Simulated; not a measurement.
# Ru4B2, HSE06: a self-consistent calculation at fixed positions

Program: an electronic-structure code (development build), plane waves with its own PAW datasets. The cell is a known structure type with other elements put in, at an estimated volume. It was generated, and needn't be a real material.

## Input

Lengths are in Å, energies in eV and positions fractional. Keys for the starting density, mixing and convergence are left out.

```yaml
crystal:
  lattice:
    - [1.845407, 3.196336, 0.0]
    - [-1.845407, 3.196336, 0.0]
    - [0.0, 0.0, 4.497425]
  atoms:
    - { symbol: Ru, position: [0.3333, 0.3334, 0.25] }
    - { symbol: Ru, position: [0.6666, 0.6667, 0.75] }
    - { symbol: Ru, position: [0.0, 0.0, 0.0] }
    - { symbol: Ru, position: [0.0, 0.0, 0.5] }
    - { symbol: B, position: [0.3333, 0.3334, 0.75] }
    - { symbol: B, position: [0.6666, 0.6667, 0.25] }
kpoints:
  mp_grid: { grid: [4, 4, 2], shift: [0, 0, 0] }
magnetization:
  spin_polarized: false
scf:
  occupations: { method: fermi_dirac }
hamiltonian:
  pseudopotentials: { kind: paw }
  xc: hse06
basis:
  ecutwfc: 420
```

## Result

The hybrid ran on the mesh above. Its free energy and density were then corrected to a 6×6×4 mesh, by adding the change that a PBE run showed between the two meshes.

- Free energy: -23826.1383 eV per cell, -3971.0230 eV per atom (its zero depends on the PAW datasets)
- Valence electrons: 70
- k-points at the start of the run: 14
- Spin: not polarised

Electrons near each atom are the smooth valence density's integral over a sphere (radii in Å: Ru 1.40, B 1.15). The spheres may overlap, only waves up to 11 Å⁻¹ are summed, and the values aren't ionic charges.

| Atom | Electrons |
|---|---|
| Ru 1 | 16.62 |
| Ru 2 | 16.62 |
| Ru 3 | 16.79 |
| Ru 4 | 16.79 |
| B 5 | 3.42 |
| B 6 | 3.42 |

Long-wave Fourier components of the smooth valence density, as its integral over the cell times exp(-iG·r), in electrons:

| h k l | d, Å | Re | Im |
|---|---|---|---|
| 0 1 0 | 3.196 | 8.71 | 0.00 |
| 1 0 0 | 3.196 | 8.71 | 0.00 |
| 1 1 0 | 3.196 | 8.71 | 0.00 |
| 0 1 1 | 2.605 | -12.7 | 0.00 |
| 0 1 -1 | 2.605 | 12.7 | 0.00 |
| 1 0 1 | 2.605 | -12.7 | 0.00 |
| 1 0 -1 | 2.605 | 12.7 | 0.00 |
| 1 1 1 | 2.605 | 12.7 | 0.00 |
| 1 1 -1 | 2.605 | -12.7 | 0.00 |
| 0 0 2 | 2.249 | -1.57 | 0.00 |
| 1 -1 0 | 1.845 | 20.6 | 0.01 |
| 1 2 0 | 1.845 | 20.6 | 0.00 |
| 2 1 0 | 1.845 | 20.6 | 0.00 |
| 0 1 2 | 1.839 | 15.2 | 0.00 |

This state isn't known to be the ground state.
